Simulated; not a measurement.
# Tb2O2Au, PBE +U: a self-consistent calculation at fixed positions

Program: an electronic-structure code (development build), plane waves with its own PAW datasets. The cell is a known structure type with other elements put in, at an estimated volume. It was generated, and needn't be a real material.

## Input

Lengths are in Å, energies in eV and positions fractional. Keys for the starting density, mixing and convergence are left out.

```yaml
crystal:
  lattice:
    - [0.0, 3.736583, 0.0]
    - [3.736583, 0.0, 0.0]
    - [1.868291, 1.868291, -5.922413]
  atoms:
    - { symbol: Tb, position: [0.34094, 0.34094, 0.31812], spin: 6.0 }
    - { symbol: Tb, position: [0.65906, 0.65906, 0.68188], spin: 6.0 }
    - { symbol: O, position: [0.25, 0.75, 0.5] }
    - { symbol: O, position: [0.75, 0.25, 0.5] }
    - { symbol: Au, position: [0.0, 0.0, 0.0] }
kpoints:
  mp_grid: { grid: [5, 5, 3], shift: [0.0, 0.0, 0.5] }
magnetization:
  spin_polarized: true
scf:
  occupations: { method: fermi_dirac }
hamiltonian:
  pseudopotentials: { kind: paw }
  xc: pbe
  hubbard:
    sites: [{ species: Tb, l: f, u_eff: 6.38 }]
    projectors: all-electron-ortho-atomic
basis:
  ecutwfc: 420
```

## Result

- Free energy: -34177.8130 eV per cell, -6835.5626 eV per atom (its zero depends on the PAW datasets)
- Energy extrapolated to zero smearing: -34177.7888 eV per cell
- Valence electrons: 69
- k-points at the start of the run: 24
- Spin: collinear
- Total spin moment of the cell: about 12.3 μB

Electrons near each atom are the smooth valence density's integral over a sphere (radii in Å: Tb 1.40, O 0.95, Au 1.40). The spheres may overlap, only waves up to 11 Å⁻¹ are summed, and the values aren't ionic charges. The spin moments are the program's own, from other spheres that don't overlap.

| Atom | Electrons | Spin moment, μB |
|---|---|---|
| Tb 1 | 17.08 | 5.86 |
| Tb 2 | 17.08 | 5.86 |
| O 3 | 5.86 | -0.02 |
| O 4 | 5.86 | -0.02 |
| Au 5 | 17.84 | 0.04 |

Long-wave Fourier components of the smooth valence density, as its integral over the cell times exp(-iG·r), in electrons:

| h k l | d, Å | Re | Im |
|---|---|---|---|
| 0 0 1 | 5.922 | -7.95 | 0.00 |
| 0 1 0 | 3.563 | -0.67 | 0.00 |
| 0 1 1 | 3.563 | -0.67 | 0.00 |
| 1 0 0 | 3.563 | -0.67 | 0.00 |
| 1 0 1 | 3.563 | -0.67 | 0.00 |
| 0 0 2 | 2.961 | 5.87 | 0.00 |
| 0 1 2 | 2.714 | 31.7 | 0.00 |
| 1 0 2 | 2.714 | 31.7 | 0.00 |
| 1 0 -1 | 2.714 | 31.7 | 0.00 |
| 0 1 -1 | 2.714 | 31.7 | 0.00 |
| 1 1 1 | 2.642 | 22.7 | 0.00 |
| 1 -1 0 | 2.642 | 22.7 | 0.00 |
| 1 1 2 | 2.413 | 9.03 | 0.00 |
| 1 -1 -1 | 2.413 | 9.03 | 0.00 |

This state isn't known to be the ground state. An open f shell has many self-consistent states, and a run often ends in a higher one.
